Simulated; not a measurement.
# Ge2Zr2Se2, PBE with spin-orbit coupling: a self-consistent calculation at fixed positions

Program: an electronic-structure code (development build), plane waves with its own PAW datasets. The cell is a known structure type with other elements put in, at an estimated volume. It was generated, and needn't be a real material.

## Input

Lengths are in Å, energies in eV and positions fractional. Keys for the starting density, mixing and convergence are left out.

```yaml
crystal:
  lattice:
    - [3.743029, 0.0, 0.0]
    - [0.0, 3.743029, 0.0]
    - [0.0, 0.0, 8.294801]
  atoms:
    - { symbol: Ge, position: [0.0, 0.0, 0.0] }
    - { symbol: Ge, position: [0.5, 0.5, 0.0] }
    - { symbol: Zr, position: [0.0, 0.5, 0.277] }
    - { symbol: Zr, position: [0.5, 0.0, 0.723] }
    - { symbol: Se, position: [0.0, 0.5, 0.622] }
    - { symbol: Se, position: [0.5, 0.0, 0.378] }
kpoints:
  mp_grid: { grid: [5, 5, 2], shift: [0.5, 0.5, 0.0] }
magnetization:
  noncollinear: true
  spin_orbit: true
scf:
  occupations: { method: fermi_dirac, width: 0.0638 }
hamiltonian:
  pseudopotentials: { kind: paw_fr }
  xc: pbe
basis:
  ecutwfc: 420
```

## Result

- Free energy: -27904.0870 eV per cell, -4650.6812 eV per atom (its zero depends on the PAW datasets)
- Energy extrapolated to zero smearing: -27904.0654 eV per cell
- Valence electrons: 84
- k-points at the start of the run: 12
- Spin: spinor wavefunctions, with every site's spin moment under 0.01 μB

Electrons near each atom are the smooth valence density's integral over a sphere (radii in Å: Ge 1.40, Zr 1.40, Se 1.40). The spheres may overlap, only waves up to 11 Å⁻¹ are summed, and the values aren't ionic charges.

| Atom | Electrons |
|---|---|
| Ge 1 | 13.13 |
| Ge 2 | 13.13 |
| Zr 3 | 10.00 |
| Zr 4 | 10.00 |
| Se 5 | 15.25 |
| Se 6 | 15.25 |

Long-wave Fourier components of the smooth valence density, as its integral over the cell times exp(-iG·r), in electrons:

| h k l | d, Å | Re | Im |
|---|---|---|---|
| 0 0 1 | 8.295 | 1.06 | 0.00 |
| 0 0 2 | 4.147 | 8.49 | 0.00 |
| 0 1 1 | 3.412 | 0.00 | -3.01 |
| 0 1 -1 | 3.412 | 0.00 | 3.01 |
| 1 0 1 | 3.412 | 0.00 | 3.01 |
| 1 0 -1 | 3.412 | 0.00 | -3.01 |
| 0 1 2 | 2.779 | 0.00 | 17.2 |
| 0 1 -2 | 2.779 | 0.00 | -17.2 |
| 1 0 2 | 2.779 | 0.00 | -17.2 |
| 1 0 -2 | 2.779 | 0.00 | 17.2 |
| 0 0 3 | 2.765 | 37.1 | 0.00 |
| 1 1 0 | 2.647 | -12.1 | 0.00 |
| 1 -1 0 | 2.647 | -12.1 | 0.00 |
| 1 1 1 | 2.522 | 32.8 | 0.00 |

This state isn't known to be the ground state.
